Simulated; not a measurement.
# Cl6B2, a composed functional: a self-consistent calculation at fixed positions

Program: an electronic-structure code (development build), plane waves with its own PAW datasets. The cell matches entry 1511048 of the Crystallography Open Database, at 0.986 times its volume per atom.

## Input

Lengths are in Å, energies in eV and positions fractional. Keys for the starting density, mixing and convergence are left out.

```yaml
crystal:
  lattice:
    - [3.02542, 5.240176, 0.0]
    - [-3.02542, 5.240176, 0.0]
    - [0.0, 0.0, 6.518585]
  atoms:
    - { symbol: Cl, position: [0.0455, 0.3308, 0.25] }
    - { symbol: Cl, position: [0.6692, 0.3763, 0.75] }
    - { symbol: Cl, position: [0.6237, 0.0455, 0.25] }
    - { symbol: Cl, position: [0.9545, 0.6692, 0.75] }
    - { symbol: Cl, position: [0.3308, 0.6237, 0.25] }
    - { symbol: Cl, position: [0.3763, 0.9545, 0.75] }
    - { symbol: B, position: [0.3333, 0.3334, 0.25] }
    - { symbol: B, position: [0.6666, 0.6667, 0.75] }
kpoints:
  mp_grid: { grid: [2, 2, 2], shift: [0, 0, 0] }
magnetization:
  spin_polarized: false
scf:
  occupations: { method: gaussian, width: 0.0609 }
hamiltonian:
  pseudopotentials: { kind: paw }
  xc: { exchange: pbe, correlation: pbe, exx: { coeff: 0.37 } }
basis:
  ecutwfc: 420
```

## Result

The hybrid ran on the mesh above. Its free energy and density were then corrected to a 4×4×3 mesh, by adding the change that a PBE run showed between the two meshes.

- Free energy: -6804.7656 eV per cell, -850.5957 eV per atom (its zero depends on the PAW datasets)
- Valence electrons: 48
- k-points at the start of the run: 8
- Spin: not polarised

Electrons near each atom are the smooth valence density's integral over a sphere (radii in Å: Cl 1.28, B 1.15). The spheres may overlap, only waves up to 11 Å⁻¹ are summed, and the values aren't ionic charges.

| Atom | Electrons |
|---|---|
| Cl 1 | 6.37 |
| Cl 2 | 6.37 |
| Cl 3 | 6.37 |
| Cl 4 | 6.37 |
| Cl 5 | 6.37 |
| Cl 6 | 6.37 |
| B 7 | 3.45 |
| B 8 | 3.45 |

Long-wave Fourier components of the smooth valence density, as its integral over the cell times exp(-iG·r), in electrons:

| h k l | d, Å | Re | Im |
|---|---|---|---|
| 0 1 0 | 5.240 | -4.75 | 0.00 |
| 1 0 0 | 5.240 | -4.75 | 0.00 |
| 1 1 0 | 5.240 | -4.75 | 0.00 |
| 0 1 1 | 4.084 | -7.42 | 0.00 |
| 0 1 -1 | 4.084 | 7.42 | 0.00 |
| 1 0 1 | 4.084 | -7.42 | 0.00 |
| 1 0 -1 | 4.084 | 7.42 | 0.00 |
| 1 1 1 | 4.084 | 7.42 | 0.00 |
| 1 1 -1 | 4.084 | -7.42 | 0.00 |
| 0 0 2 | 3.259 | -25.9 | 0.00 |
| 1 -1 0 | 3.025 | -7.32 | 0.00 |
| 1 2 0 | 3.025 | -7.32 | 0.00 |
| 2 1 0 | 3.025 | -7.32 | 0.00 |
| 0 1 2 | 2.768 | 2.66 | 0.00 |

This state isn't known to be the ground state.
